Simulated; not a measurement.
# Cu3VSe4, r2SCAN: a self-consistent calculation at fixed positions

Program: an electronic-structure code (development build), plane waves with its own PAW datasets. The cell is strained, with displaced atoms. It was generated, and needn't be a real material.

## Input

Lengths are in Å, energies in eV and positions fractional. Keys for the starting density, mixing and convergence are left out.

```yaml
crystal:
  lattice:
    - [5.741995, -0.063221, -0.039491]
    - [-0.063221, 5.145642, 0.077368]
    - [-0.039491, 0.077368, 5.580343]
  atoms:
    - { symbol: Cu, position: [0.996412, 0.505344, 0.489878] }
    - { symbol: Cu, position: [0.49907, 0.012127, 0.485205] }
    - { symbol: Cu, position: [0.49945, 0.488281, 0.007834] }
    - { symbol: V, position: [0.501076, 0.494595, 0.507427] }
    - { symbol: Se, position: [0.257141, 0.262205, 0.264106] }
    - { symbol: Se, position: [0.255826, 0.747329, 0.752293] }
    - { symbol: Se, position: [0.738318, 0.754973, 0.248767] }
    - { symbol: Se, position: [0.742102, 0.247506, 0.74166] }
kpoints:
  mp_grid: { grid: [3, 4, 3], shift: [0.5, 0.0, 0.5] }
magnetization:
  spin_polarized: false
scf:
  occupations: { method: cold, width: 0.2737 }
  lower_state_search: "off"
hamiltonian:
  pseudopotentials: { kind: paw }
  xc: r2scan
basis:
  ecutwfc: 500
```

## Result

- Free energy: -44727.3825 eV per cell, -5590.9228 eV per atom (its zero depends on the PAW datasets)
- Energy extrapolated to zero smearing: -44727.3825 eV per cell
- Valence electrons: 134
- k-points at the start of the run: 19
- Spin: not polarised

Electrons near each atom are the smooth valence density's integral over a sphere (radii in Å: Cu 1.40, V 1.40, Se 1.40). The spheres may overlap, only waves up to 11 Å⁻¹ are summed, and the values aren't ionic charges.

| Atom | Electrons |
|---|---|
| Cu 1 | 18.72 |
| Cu 2 | 19.02 |
| Cu 3 | 18.83 |
| V 4 | 12.65 |
| Se 5 | 15.38 |
| Se 6 | 15.17 |
| Se 7 | 15.24 |
| Se 8 | 15.27 |

Long-wave Fourier components of the smooth valence density, as its integral over the cell times exp(-iG·r), in electrons:

| h k l | d, Å | Re | Im |
|---|---|---|---|
| 1 0 0 | 5.740 | -31.6 | 0.27 |
| 0 0 1 | 5.578 | -30.1 | -3.01 |
| 0 1 0 | 5.143 | -28.6 | -2.31 |
| 1 0 -1 | 4.028 | -6.34 | -1.25 |
| 1 0 1 | 3.974 | -6.20 | 1.19 |
| 1 -1 0 | 3.875 | -6.33 | -1.81 |
| 0 1 1 | 3.836 | -6.18 | 2.29 |
| 1 1 0 | 3.788 | -6.25 | 4.33 |
| 0 1 -1 | 3.728 | -6.07 | 1.43 |
| 1 -1 -1 | 3.229 | 34.5 | 44.8 |
| 1 1 1 | 3.151 | 36.9 | 46.2 |
| 1 -1 1 | 3.138 | 36.4 | -41.2 |
| 1 1 -1 | 3.116 | 35.6 | -46.8 |
| 2 0 0 | 2.870 | 8.81 | -0.05 |

This state isn't known to be the ground state.
